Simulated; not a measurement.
# Mn2O2, PBE with spin-orbit coupling: a self-consistent calculation at fixed positions

Program: an electronic-structure code (development build), plane waves with its own PAW datasets. The cell is strained, with displaced atoms. It was generated, and needn't be a real material.

## Input

Lengths are in Å, energies in eV and positions fractional. Keys for the starting density, mixing and convergence are left out.

```yaml
crystal:
  lattice:
    - [-2.173381, 4.438618, 2.191325]
    - [2.214375, 0.015916, 2.200488]
    - [2.232019, 2.249492, -0.001728]
  atoms:
    - { symbol: Mn, position: [0.977032, 0.93776, 0.083249], spin: 4.5, spin_axis: [0.90755, 0.41961, -0.01668] }
    - { symbol: Mn, position: [0.514867, 0.512076, 0.956472], spin: 4.5, spin_axis: [0.90755, 0.41961, -0.01668] }
    - { symbol: O, position: [0.206221, 0.71408, 0.564313] }
    - { symbol: O, position: [0.777266, 0.328747, 0.412647] }
kpoints:
  mp_grid: { grid: [4, 7, 7], shift: [0.0, 0.5, 0.5] }
magnetization:
  noncollinear: true
  spin_orbit: true
scf:
  occupations: { method: fermi_dirac, width: 0.1318 }
hamiltonian:
  pseudopotentials: { kind: paw_fr }
  xc: pbe
basis:
  ecutwfc: 420
```

## Result

- Free energy: -8932.2852 eV per cell, -2233.0713 eV per atom (its zero depends on the PAW datasets)
- Energy extrapolated to zero smearing: -8932.2693 eV per cell
- Valence electrons: 42
- k-points at the start of the run: 196
- Spin: spinor wavefunctions
- Total spin moment of the cell: about (0.0, 0.0, 0.0) μB

Electrons near each atom are the smooth valence density's integral over a sphere (radii in Å: Mn 1.40, O 0.95). The spheres may overlap, only waves up to 11 Å⁻¹ are summed, and the values aren't ionic charges. The spin moments are the program's own, under a smooth weight round each atom that overlaps its neighbours', so an atom can show some of a neighbour's spin and they needn't add up to the total.

| Atom | Electrons | Spin moment (x, y, z), μB |
|---|---|---|
| Mn 1 | 14.88 | 2.52, -2.79, -0.59 |
| Mn 2 | 14.07 | -2.58, 2.85, 0.63 |
| O 3 | 5.63 | 0.12, -0.14, -0.03 |
| O 4 | 5.76 | 0.21, -0.23, -0.05 |

Long-wave Fourier components of the smooth valence density, as its integral over the cell times exp(-iG·r), in electrons:

| h k l | d, Å | Re | Im |
|---|---|---|---|
| 1 0 0 | 5.077 | 2.34 | 3.14 |
| 1 0 1 | 2.699 | 1.52 | -5.05 |
| 0 1 1 | 2.682 | -0.87 | -3.12 |
| 0 1 0 | 2.656 | -3.58 | 4.79 |
| 0 0 1 | 2.572 | 10.1 | -2.67 |
| 1 1 1 | 2.570 | 10.8 | 1.19 |
| 1 -1 0 | 2.546 | 10.6 | -3.90 |
| 2 0 0 | 2.538 | 10.9 | 0.17 |
| 2 0 1 | 2.230 | 23.4 | -0.01 |
| 1 -1 -1 | 2.213 | 22.4 | 0.60 |
| 1 1 0 | 2.199 | 21.0 | 2.35 |
| 2 1 1 | 2.035 | -2.14 | 1.03 |
| 1 0 -1 | 2.030 | -5.15 | 7.63 |
| 2 -1 0 | 2.022 | -0.53 | -0.07 |

This state isn't known to be the ground state.
